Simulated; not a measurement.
# Nd2N2Mg2, r2SCAN +U: a self-consistent calculation at fixed positions

Program: an electronic-structure code (development build), plane waves with its own PAW datasets. The cell is a known structure type with other elements put in, at an estimated volume. It was generated, and needn't be a real material.

## Input

Lengths are in Å, energies in eV and positions fractional. Keys for the starting density, mixing and convergence are left out.

```yaml
crystal:
  lattice:
    - [3.82069589, 0.0, 0.0]
    - [0.0, 3.82069589, 0.0]
    - [0.0, 0.0, 6.44896992]
  atoms:
    - { symbol: Nd, position: [0.0, 0.5, 0.18] }
    - { symbol: Nd, position: [0.5, 0.0, 0.82] }
    - { symbol: "N", position: [0.0, 0.0, 0.0] }
    - { symbol: "N", position: [0.5, 0.5, 0.0] }
    - { symbol: Mg, position: [0.0, 0.5, 0.64] }
    - { symbol: Mg, position: [0.5, 0.0, 0.36] }
kpoints:
  mp_grid: { grid: [5, 5, 3], shift: [0.0, 0.0, 0.5] }
magnetization:
  spin_polarized: false
scf:
  occupations: { method: gaussian, width: 0.0149 }
hamiltonian:
  pseudopotentials: { kind: paw }
  xc: r2scan
  hubbard: { projectors: atomic, sites: [{ species: Nd, l: f, u_eff: 4.29 }] }
basis:
  ecutwfc: 500
```

## Result

- Free energy: -19305.1905 eV per cell, -3217.5317 eV per atom (its zero depends on the PAW datasets)
- Energy extrapolated to zero smearing: -19305.1905 eV per cell
- Valence electrons: 58
- k-points at the start of the run: 38 (the crystal's symmetry wasn't imposed)
- Spin: not polarised

Electrons near each atom are the smooth valence density's integral over a sphere (radii in Å: Nd 1.40, N 1.02, Mg 1.40). The spheres may overlap, only waves up to 11 Å⁻¹ are summed, and the values aren't ionic charges.

| Atom | Electrons |
|---|---|
| Nd 1 | 12.06 |
| Nd 2 | 12.06 |
| N 3 | 4.98 |
| N 4 | 4.98 |
| Mg 5 | 9.02 |
| Mg 6 | 9.02 |

Eigenvalues of the Hubbard occupation matrices (for one spin):

- Nd 1 4f: 0.01 0.02 0.02 0.03 0.04 0.63 0.96
- Nd 2 4f: 0.01 0.02 0.02 0.03 0.04 0.63 0.96

Long-wave Fourier components of the smooth valence density, as its integral over the cell times exp(-iG·r), in electrons:

| h k l | d, Å | Re | Im |
|---|---|---|---|
| 0 0 1 | 6.449 | 7.69 | 0.00 |
| 0 1 0 | 3.821 | -0.04 | 0.01 |
| 1 0 0 | 3.821 | -0.04 | -0.01 |
| 0 1 1 | 3.287 | -0.01 | 2.03 |
| 0 1 -1 | 3.287 | -0.01 | -2.02 |
| 1 0 1 | 3.287 | -0.01 | -2.03 |
| 1 0 -1 | 3.287 | -0.01 | 2.02 |
| 0 0 2 | 3.224 | -4.23 | 0.00 |
| 1 1 0 | 2.702 | -18.2 | 0.00 |
| 1 -1 0 | 2.702 | -18.2 | -0.02 |
| 1 1 1 | 2.492 | 9.83 | 0.00 |
| 1 1 -1 | 2.492 | 9.76 | 0.00 |
| 1 -1 1 | 2.492 | 9.79 | -0.02 |
| 1 -1 -1 | 2.492 | 9.79 | -0.02 |

This state isn't known to be the ground state.
